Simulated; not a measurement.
# Ti4Cl2O10, r2SCAN: a self-consistent calculation at fixed positions

Program: an electronic-structure code (development build), plane waves with its own PAW datasets. The cell is a known structure type with other elements put in, at an estimated volume. It was generated, and needn't be a real material.

## Input

Lengths are in Å, energies in eV and positions fractional. Keys for the starting density, mixing and convergence are left out.

```yaml
crystal:
  lattice:
    - [0.0, 5.394334, 0.0]
    - [5.392027, -2.697167, 0.0]
    - [2.79125, 0.0, -7.046306]
  atoms:
    - { symbol: Ti, position: [0.631, 0.2594, 0.7804] }
    - { symbol: Ti, position: [0.3716, 0.7406, 0.7196] }
    - { symbol: Ti, position: [0.369, 0.7406, 0.2196] }
    - { symbol: Ti, position: [0.6284, 0.2594, 0.2804] }
    - { symbol: Cl, position: [0.0, 0.0, 0.0] }
    - { symbol: Cl, position: [0.0, 0.0, 0.5] }
    - { symbol: O, position: [0.029, 0.38, 0.344] }
    - { symbol: O, position: [0.649, 0.62, 0.156] }
    - { symbol: O, position: [0.971, 0.62, 0.656] }
    - { symbol: O, position: [0.351, 0.38, 0.844] }
    - { symbol: O, position: [0.261, 0.836, 0.944] }
    - { symbol: O, position: [0.425, 0.164, 0.556] }
    - { symbol: O, position: [0.739, 0.164, 0.056] }
    - { symbol: O, position: [0.575, 0.836, 0.444] }
    - { symbol: O, position: [0.805, 0.0, 0.75] }
    - { symbol: O, position: [0.195, 0.0, 0.25] }
kpoints:
  mp_grid: { grid: [4, 4, 3], shift: [0.0, 0.5, 0.0] }
magnetization:
  spin_polarized: false
scf:
  occupations: { method: fermi_dirac }
  lower_state_search: "off"
hamiltonian:
  pseudopotentials: { kind: paw }
  xc: r2scan
basis:
  ecutwfc: 500
```

## Result

- Free energy: -17868.3156 eV per cell, -1116.7697 eV per atom (its zero depends on the PAW datasets)
- Energy extrapolated to zero smearing: -17868.1121 eV per cell
- Valence electrons: 122
- k-points at the start of the run: 16
- Spin: not polarised

Electrons near each atom are the smooth valence density's integral over a sphere (radii in Å: Ti 1.40, Cl 1.28, O 0.95). The spheres may overlap, only waves up to 11 Å⁻¹ are summed, and the values aren't ionic charges.

| Atom | Electrons |
|---|---|
| Ti 1 | 10.88 |
| Ti 2 | 10.88 |
| Ti 3 | 10.88 |
| Ti 4 | 10.88 |
| Cl 5 | 6.05 |
| Cl 6 | 6.05 |
| O 7 | 5.59 |
| O 8 | 5.59 |
| O 9 | 5.59 |
| O 10 | 5.59 |
| O 11 | 5.60 |
| O 12 | 5.60 |
| O 13 | 5.60 |
| O 14 | 5.60 |
| O 15 | 5.50 |
| O 16 | 5.50 |

Long-wave Fourier components of the smooth valence density, as its integral over the cell times exp(-iG·r), in electrons:

| h k l | d, Å | Re | Im |
|---|---|---|---|
| 0 1 0 | 5.013 | 14.4 | 0.00 |
| 1 0 0 | 4.750 | -17.7 | 0.00 |
| 1 -1 0 | 4.750 | -17.7 | 0.00 |
| 1 0 1 | 4.302 | -0.43 | 0.00 |
| 1 -1 -1 | 4.302 | 0.43 | 0.00 |
| 1 0 -1 | 3.654 | -1.69 | 0.00 |
| 1 -1 1 | 3.654 | 1.69 | 0.00 |
| 0 1 2 | 3.566 | 26.4 | 0.00 |
| 0 0 2 | 3.523 | -23.6 | 0.00 |
| 1 0 2 | 3.100 | 17.8 | 0.00 |
| 1 -1 -2 | 3.100 | 17.8 | 0.00 |
| 1 1 1 | 2.978 | -1.79 | 0.00 |
| 1 -2 -1 | 2.978 | 1.79 | 0.00 |
| 1 1 0 | 2.841 | 21.2 | 0.00 |

This state isn't known to be the ground state.
